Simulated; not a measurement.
# YTe, PBE0 with spin-orbit coupling: a self-consistent calculation at fixed positions

Program: an electronic-structure code (development build), plane waves with its own PAW datasets. The cell is a known structure type with other elements put in, at an estimated volume. It was generated, and needn't be a real material.

## Input

Lengths are in Å, energies in eV and positions fractional. Keys for the starting density, mixing and convergence are left out.

```yaml
crystal:
  lattice:
    - [0.0, 3.239606, 3.239606]
    - [3.239606, 0.0, 3.239606]
    - [3.239606, 3.239606, 0.0]
  atoms:
    - { symbol: "Y", position: [0.0, 0.0, 0.0] }
    - { symbol: Te, position: [0.5, 0.5, 0.5] }
kpoints:
  mp_grid: { grid: [3, 3, 3], shift: [0, 0, 0] }
magnetization:
  noncollinear: true
  spin_orbit: true
scf:
  occupations: { method: cold, width: 0.1613 }
hamiltonian:
  pseudopotentials: { kind: paw_fr }
  xc: pbe0
basis:
  ecutwfc: 420
```

## Result

The hybrid ran on the mesh above. Its free energy and density were then corrected to a 5×5×5 mesh, by adding the change that a PBE run showed between the two meshes.

- Free energy: -10833.9314 eV per cell, -5416.9657 eV per atom (its zero depends on the PAW datasets)
- Valence electrons: 27
- k-points at the start of the run: 4
- Spin: spinor wavefunctions, with every site's spin moment under 0.01 μB

Electrons near each atom are the smooth valence density's integral over a sphere (radii in Å: Y 1.40, Te 1.40). The spheres may overlap, only waves up to 11 Å⁻¹ are summed, and the values aren't ionic charges.

| Atom | Electrons |
|---|---|
| Y 1 | 8.68 |
| Te 2 | 14.18 |

Long-wave Fourier components of the smooth valence density, as its integral over the cell times exp(-iG·r), in electrons:

| h k l | d, Å | Re | Im |
|---|---|---|---|
| 0 1 0 | 3.741 | -4.73 | 0.00 |
| 1 0 0 | 3.741 | -4.73 | 0.00 |
| 0 0 1 | 3.741 | -4.73 | 0.00 |
| 1 1 1 | 3.741 | -4.73 | 0.00 |
| 1 1 0 | 3.240 | 15.6 | 0.00 |
| 0 1 1 | 3.240 | 15.6 | 0.00 |
| 1 0 1 | 3.240 | 15.6 | 0.00 |
| 1 -1 0 | 2.291 | 10.7 | 0.00 |
| 0 1 -1 | 2.291 | 10.7 | 0.00 |
| 1 0 -1 | 2.291 | 10.7 | 0.00 |
| 1 2 1 | 2.291 | 10.7 | 0.00 |
| 2 1 1 | 2.291 | 10.7 | 0.00 |
| 1 1 2 | 2.291 | 10.7 | 0.00 |
| 0 2 1 | 1.954 | -2.99 | 0.00 |

A later search on this cell and these settings reached a state 35 meV per atom lower, so the state above isn't the ground state.
